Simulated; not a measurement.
# YSn2Ag2, PBEsol: a self-consistent calculation at fixed positions

Program: an electronic-structure code (development build), plane waves with its own PAW datasets. The cell is a known structure type with other elements put in, then strained and with its atoms displaced. It was generated, and needn't be a real material.

## Input

Lengths are in Å, energies in eV and positions fractional. Keys for the starting density, mixing and convergence are left out.

```yaml
crystal:
  lattice:
    - [-0.131262, 4.775729, 0.01554]
    - [4.812947, -0.131262, -0.001707]
    - [2.342987, 2.302717, -5.901911]
  atoms:
    - { symbol: "Y", position: [0.001263, 0.008665, 0.003406] }
    - { symbol: Sn, position: [0.367835, 0.386824, 0.247712] }
    - { symbol: Sn, position: [0.606512, 0.610574, 0.774554] }
    - { symbol: Ag, position: [0.780735, 0.221642, 0.530065] }
    - { symbol: Ag, position: [0.281314, 0.713001, 0.526657] }
kpoints:
  mp_grid: { grid: [4, 4, 3], shift: [0.5, 0.5, 0.0] }
magnetization:
  spin_polarized: false
scf:
  occupations: { method: fermi_dirac }
  lower_state_search: "off"
hamiltonian:
  pseudopotentials: { kind: paw }
  xc: pbesol
basis:
  ecutwfc: 420
```

## Result

- Free energy: -30739.7406 eV per cell, -6147.9481 eV per atom (its zero depends on the PAW datasets)
- Energy extrapolated to zero smearing: -30739.7132 eV per cell
- Valence electrons: 77
- k-points at the start of the run: 24
- Spin: not polarised

Electrons near each atom are the smooth valence density's integral over a sphere (radii in Å: Y 1.40, Sn 1.40, Ag 1.40). The spheres may overlap, only waves up to 11 Å⁻¹ are summed, and the values aren't ionic charges.

| Atom | Electrons |
|---|---|
| Y 1 | 8.61 |
| Sn 2 | 12.26 |
| Sn 3 | 12.32 |
| Ag 4 | 18.03 |
| Ag 5 | 18.05 |

Long-wave Fourier components of the smooth valence density, as its integral over the cell times exp(-iG·r), in electrons:

| h k l | d, Å | Re | Im |
|---|---|---|---|
| 0 0 1 | 5.909 | -22.8 | 5.69 |
| 0 1 1 | 4.454 | -6.58 | 0.40 |
| 0 1 0 | 4.452 | -9.79 | -0.73 |
| 1 0 0 | 4.434 | -8.28 | -1.30 |
| 1 0 1 | 4.413 | -8.69 | -0.26 |
| 1 -1 0 | 3.483 | -1.38 | 12.5 |
| 1 1 1 | 3.297 | -3.41 | 4.37 |
| 0 1 2 | 3.048 | 14.5 | -1.71 |
| 1 0 -1 | 3.047 | 15.6 | 1.57 |
| 0 1 -1 | 3.046 | 15.1 | 0.72 |
| 1 0 2 | 3.028 | 15.5 | -1.10 |
| 1 -1 -1 | 3.007 | 30.4 | -5.15 |
| 1 -1 1 | 2.994 | 28.3 | -13.6 |
| 0 0 2 | 2.954 | 12.7 | -6.70 |

This state isn't known to be the ground state.
